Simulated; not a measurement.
# ReCoO6Sr2, PBE +U: a self-consistent calculation at fixed positions

Program: an electronic-structure code (development build), plane waves with its own PAW datasets. The cell is a known structure type with other elements put in, at an estimated volume. It was generated, and needn't be a real material.

## Input

Lengths are in Å, energies in eV and positions fractional. Keys for the starting density, mixing and convergence are left out.

```yaml
crystal:
  lattice:
    - [0.0, 5.613738, 0.0]
    - [5.613738, 0.0, 0.0]
    - [2.806869, 2.806869, -4.007882]
  atoms:
    - { symbol: Re, position: [0.5, 0.5, 0.0], spin: 2.0 }
    - { symbol: Co, position: [0.0, 0.0, 0.0], spin: -3.0 }
    - { symbol: O, position: [0.2277, 0.2861, 0.0] }
    - { symbol: O, position: [0.2861, 0.7723, 0.0] }
    - { symbol: O, position: [0.7723, 0.7139, 0.0] }
    - { symbol: O, position: [0.7139, 0.2277, 0.0] }
    - { symbol: O, position: [0.2571, 0.2571, 0.4858] }
    - { symbol: O, position: [0.7429, 0.7429, 0.5142] }
    - { symbol: Sr, position: [0.75, 0.25, 0.5] }
    - { symbol: Sr, position: [0.25, 0.75, 0.5] }
kpoints:
  mp_grid: { grid: [4, 4, 5], shift: [0.0, 0.0, 0.0] }
magnetization:
  spin_polarized: true
scf:
  occupations: { method: fermi_dirac }
hamiltonian:
  pseudopotentials: { kind: paw }
  xc: pbe
  hubbard:
    projectors: all-electron-ortho-atomic
    sites:
      - { species: Co, l: d, u_eff: 6.29 }
      - { species: Re, l: d, u_eff: 1.94 }
      - { species: O, l: p, u_eff: 0.0 }
    v: [{ species: [Co, O], l: [d, p], v: 1.03, r_cut: 2.463 }]
basis:
  ecutwfc: 420
```

## Result

- Free energy: -26489.3228 eV per cell, -2648.9323 eV per atom (its zero depends on the PAW datasets)
- Energy extrapolated to zero smearing: -26489.2824 eV per cell
- Valence electrons: 88
- k-points at the start of the run: 42
- Spin: collinear
- Total spin moment of the cell: about -2.0 μB

Electrons near each atom are the smooth valence density's integral over a sphere (radii in Å: Re 1.40, Co 1.39, O 0.95, Sr 1.40). The spheres may overlap, only waves up to 11 Å⁻¹ are summed, and the values aren't ionic charges. The spin moments are the program's own, from other spheres that don't overlap.

| Atom | Electrons | Spin moment, μB |
|---|---|---|
| Re 1 | 14.45 | 0.45 |
| Co 2 | 16.62 | -2.57 |
| O 3 | 5.73 | -0.02 |
| O 4 | 5.73 | -0.02 |
| O 5 | 5.73 | -0.02 |
| O 6 | 5.73 | -0.02 |
| O 7 | 5.72 | -0.01 |
| O 8 | 5.72 | -0.01 |
| Sr 9 | 8.02 | 0.01 |
| Sr 10 | 8.02 | 0.01 |

Long-wave Fourier components of the smooth valence density, as its integral over the cell times exp(-iG·r), in electrons:

| h k l | d, Å | Re | Im |
|---|---|---|---|
| 0 1 0 | 4.598 | 2.13 | 0.00 |
| 0 1 1 | 4.598 | 2.11 | 0.00 |
| 1 0 0 | 4.598 | 2.11 | 0.00 |
| 1 0 1 | 4.598 | 2.10 | 0.00 |
| 0 0 1 | 4.008 | 22.2 | 0.00 |
| 1 1 1 | 3.970 | 21.5 | 0.00 |
| 1 -1 0 | 3.970 | 21.5 | 0.00 |
| 1 1 0 | 2.820 | 18.9 | 0.00 |
| 1 1 2 | 2.820 | 18.9 | 0.00 |
| 1 -1 1 | 2.820 | 18.9 | 0.00 |
| 1 -1 -1 | 2.820 | 18.9 | 0.00 |
| 0 2 1 | 2.807 | 20.6 | 0.00 |
| 2 0 1 | 2.807 | 20.6 | 0.00 |
| 0 1 2 | 2.413 | 5.18 | 0.00 |

This state isn't known to be the ground state.
